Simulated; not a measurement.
# Te4Os2I4, r2SCAN with spin-orbit coupling: a self-consistent calculation at fixed positions

Program: an electronic-structure code (development build), plane waves with its own PAW datasets. The cell is a known structure type with other elements put in, then strained and with its atoms displaced. It was generated, and needn't be a real material.

## Input

Lengths are in Å, energies in eV and positions fractional. Keys for the starting density, mixing and convergence are left out.

```yaml
crystal:
  lattice:
    - [7.39339, 0.030924, -0.002303]
    - [3.667689, -7.003562, 0.00165]
    - [2.71405, 0.014157, -6.992114]
  atoms:
    - { symbol: Te, position: [0.146443, 0.998755, 0.660606] }
    - { symbol: Te, position: [0.877895, 0.983167, 0.343047] }
    - { symbol: Os, position: [0.11997, 0.71501, 0.99302] }
    - { symbol: Os, position: [0.855667, 0.289604, 0.002469] }
    - { symbol: Te, position: [0.643329, 0.99863, 0.130296] }
    - { symbol: Te, position: [0.345352, 0.986514, 0.883422] }
    - { symbol: I, position: [0.436698, 0.566148, 0.265643] }
    - { symbol: I, position: [0.967139, 0.589143, 0.730859] }
    - { symbol: I, position: [0.566592, 0.428706, 0.735264] }
    - { symbol: I, position: [0.007637, 0.416607, 0.248453] }
kpoints:
  mp_grid: { grid: [3, 3, 3], shift: [0.5, 0.0, 0.0] }
magnetization:
  noncollinear: true
  spin_orbit: true
scf:
  occupations: { method: cold, width: 0.021 }
hamiltonian:
  pseudopotentials: { kind: paw_fr }
  xc: r2scan
basis:
  ecutwfc: 500
```

## Result

- Free energy: -80736.9436 eV per cell, -8073.6944 eV per atom (its zero depends on the PAW datasets)
- Energy extrapolated to zero smearing: -80736.9437 eV per cell
- Valence electrons: 164
- k-points at the start of the run: 14
- Spin: spinor wavefunctions, with every site's spin moment under 0.01 μB

Electrons near each atom are the smooth valence density's integral over a sphere (radii in Å: Te 1.40, Os 1.40, I 1.40). The spheres may overlap, only waves up to 11 Å⁻¹ are summed, and the values aren't ionic charges.

| Atom | Electrons |
|---|---|
| Te 1 | 14.03 |
| Te 2 | 13.97 |
| Os 3 | 14.22 |
| Os 4 | 14.21 |
| Te 5 | 13.96 |
| Te 6 | 14.02 |
| I 7 | 15.00 |
| I 8 | 14.99 |
| I 9 | 14.99 |
| I 10 | 15.00 |

Long-wave Fourier components of the smooth valence density, as its integral over the cell times exp(-iG·r), in electrons:

| h k l | d, Å | Re | Im |
|---|---|---|---|
| 0 1 0 | 7.019 | -3.78 | 3.06 |
| 0 0 1 | 6.991 | 28.7 | -0.41 |
| 1 0 0 | 6.205 | 22.5 | 2.07 |
| 1 1 0 | 6.168 | 19.8 | -2.09 |
| 1 0 1 | 5.644 | 15.5 | 0.40 |
| 1 1 1 | 5.614 | 14.1 | -0.27 |
| 0 1 -1 | 4.955 | 5.14 | -0.62 |
| 0 1 1 | 4.951 | -0.81 | -0.92 |
| 1 0 -1 | 4.033 | -16.5 | 0.52 |
| 1 1 -1 | 4.024 | -22.2 | -2.00 |
| 1 -1 0 | 3.885 | -20.3 | -5.97 |
| 1 2 0 | 3.858 | -26.9 | -1.88 |
| 1 -1 1 | 3.736 | 20.2 | -0.76 |
| 1 2 1 | 3.710 | 23.1 | 1.64 |

A later search on this cell and these settings reached a lower state, so the state above isn't the ground state.
